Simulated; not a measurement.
# Mg6Sr6Tb2As4Cu2, r2SCAN +U: a self-consistent calculation at fixed positions

Program: an electronic-structure code (development build), plane waves with its own PAW datasets. The cell is a stack of two films. It was generated, and needn't be a real material.

## Input

Lengths are in Å, energies in eV and positions fractional. Keys for the starting density, mixing and convergence are left out.

```yaml
crystal:
  lattice:
    - [3.932003, -0.072518, -0.040365]
    - [0.072518, -3.879903, 0.043034]
    - [-0.355782, -0.379311, 35.010639]
  atoms:
    - { symbol: Mg, position: [0.910267, 0.758567, 0.031209] }
    - { symbol: Mg, position: [0.926917, 0.806172, 0.14028] }
    - { symbol: Mg, position: [0.91082, 0.773623, 0.256411] }
    - { symbol: Mg, position: [0.916599, 0.790901, 0.368508] }
    - { symbol: Mg, position: [0.899235, 0.774665, 0.482315] }
    - { symbol: Mg, position: [0.916903, 0.778991, 0.597653] }
    - { symbol: Sr, position: [0.438564, 0.295641, 0.08487] }
    - { symbol: Sr, position: [0.412635, 0.294859, 0.200066] }
    - { symbol: Sr, position: [0.418543, 0.30404, 0.311549] }
    - { symbol: Sr, position: [0.400053, 0.300211, 0.424279] }
    - { symbol: Sr, position: [0.412149, 0.29181, 0.538801] }
    - { symbol: Sr, position: [0.415733, 0.300214, 0.651484] }
    - { symbol: Tb, position: [0.695926, 0.839642, 0.932354], spin: 6.0 }
    - { symbol: Tb, position: [0.209424, 0.345235, 0.797699], spin: -6.0 }
    - { symbol: As, position: [0.687642, 0.303239, 0.862926] }
    - { symbol: As, position: [0.22039, 0.825429, 0.862444] }
    - { symbol: As, position: [0.178879, 0.343884, 0.960073] }
    - { symbol: As, position: [0.683051, 0.824179, 0.764957] }
    - { symbol: Cu, position: [0.695038, 0.354674, 0.720139], spin: 1.0 }
    - { symbol: Cu, position: [0.195122, 0.830274, 0.723288], spin: -1.0 }
kpoints:
  mp_grid: { grid: [5, 5, 1], shift: [0.5, 0.5, 0.5] }
magnetization:
  spin_polarized: true
scf:
  occupations: { method: fermi_dirac }
hamiltonian:
  pseudopotentials: { kind: paw }
  xc: r2scan
  hubbard:
    projectors: all-electron-ortho-atomic
    sites:
      - { species: Cu, l: d, u_eff: 2.74 }
      - { species: Tb, l: f, u_eff: 7.26 }
basis:
  ecutwfc: 500
```

## Result

- Free energy: -85527.1739 eV per cell, -4276.3587 eV per atom (its zero depends on the PAW datasets)
- Energy extrapolated to zero smearing: -85526.9766 eV per cell
- Valence electrons: 256
- k-points at the start of the run: 13
- Spin: collinear

Electrons near each atom are the smooth valence density's integral over a sphere (radii in Å: Mg 1.40, Sr 1.40, Tb 1.40, As 1.40, Cu 1.40). The spheres may overlap, only waves up to 11 Å⁻¹ are summed, and the values aren't ionic charges. The spin moments are the program's own, from other spheres that don't overlap.

| Atom | Electrons | Spin moment, μB |
|---|---|---|
| Mg 1 | 8.77 | 0.04 |
| Mg 2 | 8.88 | 0.01 |
| Mg 3 | 8.91 | 0.01 |
| Mg 4 | 8.90 | 0.00 |
| Mg 5 | 8.89 | 0.00 |
| Mg 6 | 8.90 | 0.00 |
| Sr 7 | 8.09 | 0.03 |
| Sr 8 | 8.07 | 0.01 |
| Sr 9 | 8.09 | 0.00 |
| Sr 10 | 8.08 | 0.00 |
| Sr 11 | 8.07 | 0.00 |
| Sr 12 | 8.10 | 0.00 |
| Tb 13 | 16.68 | 6.07 |
| Tb 14 | 16.70 | -6.09 |
| As 15 | 14.09 | 0.00 |
| As 16 | 14.08 | 0.00 |
| As 17 | 14.11 | -0.05 |
| As 18 | 14.35 | 0.03 |
| Cu 19 | 18.52 | 0.01 |
| Cu 20 | 18.52 | 0.01 |

Long-wave Fourier components of the smooth valence density, as its integral over the cell times exp(-iG·r), in electrons:

| h k l | d, Å | Re | Im |
|---|---|---|---|
| 0 0 1 | 34.998 | 26.0 | 64.5 |
| 0 0 2 | 17.499 | -34.1 | 27.4 |
| 0 0 3 | 11.666 | -4.99 | -15.3 |
| 0 0 4 | 8.750 | 18.2 | 13.6 |
| 0 0 5 | 7.000 | -17.3 | 27.0 |
| 0 0 6 | 5.833 | -24.3 | -8.96 |
| 0 0 7 | 5.000 | 13.7 | -8.73 |
| 0 0 8 | 4.375 | 11.5 | 30.0 |
| 1 0 0 | 3.929 | 6.46 | 5.45 |
| 1 0 -1 | 3.914 | -1.63 | 9.29 |
| 1 0 1 | 3.896 | 5.58 | -10.3 |
| 0 0 9 | 3.889 | -37.4 | 7.64 |
| 0 1 0 | 3.877 | -3.88 | 13.8 |
| 0 1 1 | 3.863 | 5.44 | -2.21 |

This state isn't known to be the ground state. An open f shell has many self-consistent states, and a run often ends in a higher one.
